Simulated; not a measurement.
# Li2SnZn, PBE: a self-consistent calculation at fixed positions

Program: an electronic-structure code (development build), plane waves with its own PAW datasets. The cell is a known structure type with other elements put in, then strained and with its atoms displaced. It was generated, and needn't be a real material.

## Input

Lengths are in Å, energies in eV and positions fractional. Keys for the starting density, mixing and convergence are left out.

```yaml
crystal:
  lattice:
    - [-0.03275, 3.209738, 3.16094]
    - [3.224721, -0.027512, 3.155703]
    - [3.219949, 3.199728, -0.022739]
  atoms:
    - { symbol: Li, position: [0.502, 0.468497, 0.53522] }
    - { symbol: Sn, position: [0.060155, 0.984632, 0.985721] }
    - { symbol: Zn, position: [0.787917, 0.695346, 0.812863] }
    - { symbol: Li, position: [0.277887, 0.302474, 0.24773] }
kpoints:
  mp_grid: { grid: [5, 5, 5], shift: [0.5, 0.0, 0.0] }
magnetization:
  spin_polarized: false
scf:
  occupations: { method: fermi_dirac }
  lower_state_search: "off"
hamiltonian:
  pseudopotentials: { kind: paw }
  xc: pbe
basis:
  ecutwfc: 420
```

## Result

- Free energy: -9753.6384 eV per cell, -2438.4096 eV per atom (its zero depends on the PAW datasets)
- Energy extrapolated to zero smearing: -9753.6301 eV per cell
- Valence electrons: 32
- k-points at the start of the run: 63
- Spin: not polarised

Electrons near each atom are the smooth valence density's integral over a sphere (radii in Å: Li 1.40, Sn 1.40, Zn 1.40). The spheres may overlap, only waves up to 11 Å⁻¹ are summed, and the values aren't ionic charges.

| Atom | Electrons |
|---|---|
| Li 1 | 2.71 |
| Sn 2 | 12.43 |
| Zn 3 | 11.27 |
| Li 4 | 2.84 |

Long-wave Fourier components of the smooth valence density, as its integral over the cell times exp(-iG·r), in electrons:

| h k l | d, Å | Re | Im |
|---|---|---|---|
| 1 0 0 | 3.723 | 8.77 | 3.50 |
| 0 1 0 | 3.715 | 3.73 | 7.40 |
| 0 0 1 | 3.708 | 11.2 | 7.87 |
| 1 1 1 | 3.673 | 5.66 | -8.88 |
| 0 1 1 | 3.239 | -0.12 | 2.65 |
| 1 0 1 | 3.218 | 1.23 | 2.58 |
| 1 1 0 | 3.170 | -0.22 | -1.99 |
| 1 -1 0 | 2.296 | 14.5 | -6.76 |
| 1 0 -1 | 2.275 | 15.5 | -1.60 |
| 1 1 2 | 2.270 | 14.4 | -6.19 |
| 0 1 -1 | 2.264 | 14.1 | 4.88 |
| 1 2 1 | 2.255 | 15.5 | -1.09 |
| 2 1 1 | 2.252 | 13.9 | -7.79 |
| 1 -1 -1 | 1.958 | 1.41 | -7.37 |

This state isn't known to be the ground state.
